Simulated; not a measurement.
# La2O2I2, PBE: a self-consistent calculation at fixed positions

Program: an electronic-structure code (development build), plane waves with its own PAW datasets. The cell matches entry 9009171 of the Crystallography Open Database, at 1.015 times its volume per atom.

## Input

Lengths are in Å, energies in eV and positions fractional. Keys for the starting density, mixing and convergence are left out.

```yaml
crystal:
  lattice:
    - [4.16503, 0.0, 0.0]
    - [0.0, 4.16503, 0.0]
    - [0.0, 0.0, 9.172312]
  atoms:
    - { symbol: La, position: [0.0, 0.5, 0.135] }
    - { symbol: La, position: [0.5, 0.0, 0.865] }
    - { symbol: O, position: [0.0, 0.0, 0.0] }
    - { symbol: O, position: [0.5, 0.5, 0.0] }
    - { symbol: I, position: [0.0, 0.5, 0.66] }
    - { symbol: I, position: [0.5, 0.0, 0.34] }
kpoints:
  mp_grid: { grid: [4, 4, 2], shift: [0.5, 0.5, 0.5] }
magnetization:
  spin_polarized: false
scf:
  occupations: { method: fermi_dirac }
  lower_state_search: "off"
hamiltonian:
  pseudopotentials: { kind: paw }
  xc: pbe
basis:
  ecutwfc: 420
```

## Result

- Free energy: -28672.6206 eV per cell, -4778.7701 eV per atom (its zero depends on the PAW datasets)
- Energy extrapolated to zero smearing: -28672.6206 eV per cell
- Valence electrons: 68
- k-points at the start of the run: 3
- Spin: not polarised

Electrons near each atom are the smooth valence density's integral over a sphere (radii in Å: La 1.40, O 0.95, I 1.40). The spheres may overlap, only waves up to 11 Å⁻¹ are summed, and the values aren't ionic charges.

| Atom | Electrons |
|---|---|
| La 1 | 8.20 |
| La 2 | 8.20 |
| O 3 | 5.68 |
| O 4 | 5.68 |
| I 5 | 15.14 |
| I 6 | 15.14 |

Long-wave Fourier components of the smooth valence density, as its integral over the cell times exp(-iG·r), in electrons:

| h k l | d, Å | Re | Im |
|---|---|---|---|
| 0 0 1 | 9.172 | 7.37 | 0.00 |
| 0 0 2 | 4.586 | -2.10 | 0.00 |
| 0 1 1 | 3.792 | 0.00 | -12.1 |
| 0 1 -1 | 3.792 | 0.00 | 12.1 |
| 1 0 1 | 3.792 | 0.00 | 12.1 |
| 1 0 -1 | 3.792 | 0.00 | -12.1 |
| 0 1 2 | 3.083 | 0.00 | 27.1 |
| 0 1 -2 | 3.083 | 0.00 | -27.1 |
| 1 0 2 | 3.083 | 0.00 | -27.1 |
| 1 0 -2 | 3.083 | 0.00 | 27.1 |
| 0 0 3 | 3.057 | 22.7 | 0.00 |
| 1 1 0 | 2.945 | -18.6 | 0.00 |
| 1 -1 0 | 2.945 | -18.6 | 0.00 |
| 1 1 1 | 2.804 | 14.1 | 0.00 |

This state isn't known to be the ground state.
